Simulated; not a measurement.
# O6Cu3LuBa2, PBE: a self-consistent calculation at fixed positions

Program: an electronic-structure code (development build), plane waves with its own PAW datasets. The cell is a slab in vacuum. It was generated, and needn't be a real material.

## Input

Lengths are in Å, energies in eV and positions fractional. Keys for the starting density, mixing and convergence are left out.

```yaml
crystal:
  lattice:
    - [12.219647, 0.0, 0.0]
    - [0.059373, -3.884489, 0.0]
    - [0.0, 0.0, 19.24577729]
  atoms:
    - { symbol: O, position: [0.144335, 0.058797, 0.44790499] }
    - { symbol: O, position: [0.839781, 0.044722, 0.452801] }
    - { symbol: Cu, position: [0.369487, 0.936945, 0.45883054] }
    - { symbol: Cu, position: [0.614105, 0.016758, 0.45577174] }
    - { symbol: Lu, position: [0.495069, 0.428586, 0.53990162] }
    - { symbol: Ba, position: [0.194892, 0.492393, 0.5580835] }
    - { symbol: Ba, position: [0.801282, 0.435915, 0.55834468] }
    - { symbol: Cu, position: [0.993566, 0.993447, 0.45567249] }
    - { symbol: O, position: [0.386355, 0.488218, 0.46600926] }
    - { symbol: O, position: [0.357818, 0.970664, 0.54652291] }
    - { symbol: O, position: [0.6131, 0.549769, 0.44165532] }
    - { symbol: O, position: [0.63157, 0.944944, 0.54961902] }
kpoints:
  mp_grid: { grid: [2, 5, 1], shift: [0.0, 0.5, 0.0] }
magnetization:
  spin_polarized: false
scf:
  occupations: { method: fermi_dirac }
  lower_state_search: "off"
hamiltonian:
  pseudopotentials: { kind: paw }
  xc: pbe
efield:
  axis: 3
  dipole_correction: true
basis:
  ecutwfc: 420
```

## Result

- Free energy: -49909.0116 eV per cell, -4159.0843 eV per atom (its zero depends on the PAW datasets)
- Energy extrapolated to zero smearing: -49908.8364 eV per cell
- Valence electrons: 138
- k-points at the start of the run: 6
- Spin: not polarised

Electrons near each atom are the smooth valence density's integral over a sphere (radii in Å: O 0.95, Cu 1.40, Lu 1.40, Ba 1.40). The spheres may overlap, only waves up to 11 Å⁻¹ are summed, and the values aren't ionic charges.

| Atom | Electrons |
|---|---|
| O 1 | 5.45 |
| O 2 | 5.47 |
| Cu 3 | 19.52 |
| Cu 4 | 19.03 |
| Lu 5 | 23.11 |
| Ba 6 | 7.34 |
| Ba 7 | 7.34 |
| Cu 8 | 18.70 |
| O 9 | 5.76 |
| O 10 | 5.69 |
| O 11 | 5.55 |
| O 12 | 5.59 |

Long-wave Fourier components of the smooth valence density, as its integral over the cell times exp(-iG·r), in electrons:

| h k l | d, Å | Re | Im |
|---|---|---|---|
| 0 0 1 | 19.246 | -131 | -5.94 |
| 1 0 0 | 12.218 | -36.1 | -1.17 |
| 1 0 1 | 10.315 | 35.7 | -2.45 |
| 1 0 -1 | 10.315 | 34.2 | 5.18 |
| 0 0 2 | 9.623 | 110 | 12.3 |
| 1 0 2 | 7.560 | -32.6 | 5.61 |
| 1 0 -2 | 7.560 | -29.9 | -9.35 |
| 0 0 3 | 6.415 | -80.9 | -18.6 |
| 2 0 0 | 6.109 | 25.5 | 2.06 |
| 2 0 1 | 5.823 | -26.1 | -5.81 |
| 2 0 -1 | 5.823 | -23.8 | 0.95 |
| 1 0 3 | 5.680 | 27.1 | -8.08 |
| 1 0 -3 | 5.680 | 23.9 | 13.2 |
| 2 0 2 | 5.157 | 25.2 | 9.25 |

This state isn't known to be the ground state.
